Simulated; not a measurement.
# Cr2B8C12Nd6, a composed functional: a self-consistent calculation at fixed positions

Program: an electronic-structure code (development build), plane waves with its own PAW datasets. The cell is a stack of two films. It was generated, and needn't be a real material.

## Input

Lengths are in Å, energies in eV and positions fractional. Keys for the starting density, mixing and convergence are left out.

```yaml
crystal:
  lattice:
    - [3.754119, 0.000239, 0.002285]
    - [-0.490132, 3.685329, 0.004543]
    - [0.014513, 0.031288, 23.86682]
  atoms:
    - { symbol: Cr, position: [0.681306, 0.841241, 0.052297] }
    - { symbol: Cr, position: [0.895134, 0.658078, 0.156823] }
    - { symbol: B, position: [0.59445, 0.323176, 0.088131] }
    - { symbol: B, position: [0.79659, 0.084608, 0.192645] }
    - { symbol: B, position: [0.785645, 0.421295, 0.017527] }
    - { symbol: B, position: [0.963008, 0.196354, 0.119936] }
    - { symbol: B, position: [0.137083, 0.754628, 0.017098] }
    - { symbol: B, position: [0.346115, 0.541331, 0.118212] }
    - { symbol: B, position: [0.236806, 0.946708, 0.089154] }
    - { symbol: B, position: [0.455464, 0.727281, 0.191729] }
    - { symbol: C, position: [0.943369, 0.461781, 0.307763] }
    - { symbol: C, position: [0.427809, 0.956264, 0.441057] }
    - { symbol: C, position: [0.954007, 0.493892, 0.568192] }
    - { symbol: C, position: [0.443879, 0.952322, 0.701825] }
    - { symbol: C, position: [0.988913, 0.488764, 0.828066] }
    - { symbol: C, position: [0.464526, 0.983718, 0.959641] }
    - { symbol: C, position: [0.940558, 0.468248, 0.255834] }
    - { symbol: C, position: [0.460024, 0.969092, 0.388967] }
    - { symbol: C, position: [0.978056, 0.514692, 0.515806] }
    - { symbol: C, position: [0.46663, 0.967387, 0.642434] }
    - { symbol: C, position: [0.974456, 0.488224, 0.77731] }
    - { symbol: C, position: [0.469395, 0.971966, 0.904412] }
    - { symbol: Nd, position: [0.485496, 0.971676, 0.282732] }
    - { symbol: Nd, position: [0.961016, 0.466299, 0.415807] }
    - { symbol: Nd, position: [0.479791, 0.983295, 0.548543] }
    - { symbol: Nd, position: [0.979642, 0.503051, 0.670267] }
    - { symbol: Nd, position: [0.456437, 0.982597, 0.804492] }
    - { symbol: Nd, position: [0.968124, 0.498083, 0.931629] }
kpoints:
  mp_grid: { grid: [5, 5, 1], shift: [0.0, 0.0, 0.0] }
magnetization:
  spin_polarized: false
scf:
  occupations: { method: fermi_dirac, width: 0.076 }
  lower_state_search: "off"
hamiltonian:
  pseudopotentials: { kind: paw }
  xc: { exchange: slater, correlation: lyp }
basis:
  ecutwfc: 420
```

## Result

- Free energy: -53019.2783 eV per cell, -1893.5457 eV per atom (its zero depends on the PAW datasets)
- Energy extrapolated to zero smearing: -53018.4379 eV per cell
- Valence electrons: 184
- k-points at the start of the run: 13
- Spin: not polarised

Electrons near each atom are the smooth valence density's integral over a sphere (radii in Å: Cr 1.40, B 1.15, C 1.06, Nd 1.40). The spheres may overlap, only waves up to 11 Å⁻¹ are summed, and the values aren't ionic charges.

| Atom | Electrons |
|---|---|
| Cr 1 | 14.91 |
| Cr 2 | 14.88 |
| B 3 | 3.82 |
| B 4 | 3.16 |
| B 5 | 3.38 |
| B 6 | 3.65 |
| B 7 | 3.25 |
| B 8 | 3.71 |
| B 9 | 3.57 |
| B 10 | 3.15 |
| C 11 | 4.34 |
| C 12 | 4.31 |
| C 13 | 4.35 |
| C 14 | 3.96 |
| C 15 | 4.44 |
| C 16 | 4.13 |
| C 17 | 4.29 |
| C 18 | 4.31 |
| C 19 | 4.31 |
| C 20 | 4.04 |
| C 21 | 4.39 |
| C 22 | 4.18 |
| Nd 23 | 11.78 |
| Nd 24 | 11.62 |
| Nd 25 | 11.70 |
| Nd 26 | 11.63 |
| Nd 27 | 11.65 |
| Nd 28 | 11.91 |

Long-wave Fourier components of the smooth valence density, as its integral over the cell times exp(-iG·r), in electrons:

| h k l | d, Å | Re | Im |
|---|---|---|---|
| 0 0 1 | 23.867 | 11.0 | -6.98 |
| 0 0 2 | 11.933 | 4.28 | -10.6 |
| 0 0 3 | 7.956 | -2.33 | -4.61 |
| 0 0 4 | 5.967 | -4.60 | -3.35 |
| 0 0 5 | 4.773 | -0.96 | -1.42 |
| 0 0 6 | 3.978 | -5.01 | 7.42 |
| 1 0 0 | 3.721 | 3.88 | 15.9 |
| 0 1 0 | 3.685 | -0.88 | 21.1 |
| 1 0 1 | 3.678 | 13.5 | 9.37 |
| 1 0 -1 | 3.676 | -9.66 | 14.1 |
| 0 1 1 | 3.644 | 7.51 | 12.8 |
| 0 1 -1 | 3.641 | -7.30 | 11.6 |
| 1 0 2 | 3.554 | 10.3 | 1.98 |
| 1 0 -2 | 3.551 | -11.1 | 7.77 |

This state isn't known to be the ground state.
